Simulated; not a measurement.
# Mn5Dy, a composed functional: a self-consistent calculation at fixed positions

Program: an electronic-structure code (development build), plane waves with its own PAW datasets. The cell is a known structure type with other elements put in, at an estimated volume. It was generated, and needn't be a real material.

## Input

Lengths are in Å, energies in eV and positions fractional. Keys for the starting density, mixing and convergence are left out.

```yaml
crystal:
  lattice:
    - [0.0, 3.507495, 3.507495]
    - [3.507495, 0.0, 3.507495]
    - [3.507495, 3.507495, 0.0]
  atoms:
    - { symbol: Mn, position: [0.625, 0.625, 0.625], spin: 4.5 }
    - { symbol: Mn, position: [0.125, 0.625, 0.625], spin: 4.5 }
    - { symbol: Mn, position: [0.625, 0.625, 0.125], spin: 4.5 }
    - { symbol: Mn, position: [0.625, 0.125, 0.625], spin: 4.5 }
    - { symbol: Dy, position: [0.0, 0.0, 0.0], spin: 5.0 }
    - { symbol: Mn, position: [0.25, 0.25, 0.25], spin: 4.5 }
kpoints:
  mp_grid: { grid: [5, 5, 5], shift: [0, 0, 0] }
magnetization:
  spin_polarized: true
scf:
  occupations: { method: fermi_dirac }
hamiltonian:
  pseudopotentials: { kind: paw }
  xc:
    exchange: pbe
    correlation: pbe
    exx: { coeff: 0.457, omega: 0.165 }
basis:
  ecutwfc: 420
```

## Result

- Free energy: -30093.9607 eV per cell, -5015.6601 eV per atom (its zero depends on the PAW datasets)
- Energy extrapolated to zero smearing: -30093.9424 eV per cell
- Valence electrons: 95
- k-points at the start of the run: 10
- Spin: collinear
- Total spin moment of the cell: about 2.8 μB

Electrons near each atom are the smooth valence density's integral over a sphere (radii in Å: Mn 1.40, Dy 1.40). The spheres may overlap, only waves up to 11 Å⁻¹ are summed, and the values aren't ionic charges. The spin moments are the program's own, from other spheres that don't overlap.

| Atom | Electrons | Spin moment, μB |
|---|---|---|
| Mn 1 | 14.80 | -3.78 |
| Mn 2 | 14.73 | 4.20 |
| Mn 3 | 14.73 | 4.20 |
| Mn 4 | 14.80 | -3.78 |
| Dy 5 | 18.09 | 5.41 |
| Mn 6 | 14.22 | -4.35 |

Long-wave Fourier components of the smooth valence density, as its integral over the cell times exp(-iG·r), in electrons:

| h k l | d, Å | Re | Im |
|---|---|---|---|
| 0 1 0 | 4.050 | -1.90 | 4.92 |
| 1 0 0 | 4.050 | -2.07 | 5.08 |
| 0 0 1 | 4.050 | -2.07 | 5.07 |
| 1 1 1 | 4.050 | -1.90 | -4.92 |
| 0 1 1 | 3.507 | 2.63 | 0.00 |
| 1 0 1 | 3.507 | 2.54 | -0.12 |
| 1 1 0 | 3.507 | 2.64 | 0.00 |
| 1 -1 0 | 2.480 | 19.7 | 0.01 |
| 0 1 -1 | 2.480 | 19.7 | -0.02 |
| 1 0 -1 | 2.480 | 19.8 | 0.00 |
| 1 1 2 | 2.480 | 19.7 | 0.01 |
| 1 2 1 | 2.480 | 19.9 | 0.00 |
| 2 1 1 | 2.480 | 19.7 | 0.02 |
| 0 2 1 | 2.115 | 20.3 | 19.0 |

This state isn't known to be the ground state. An open f shell has many self-consistent states, and a run often ends in a higher one.
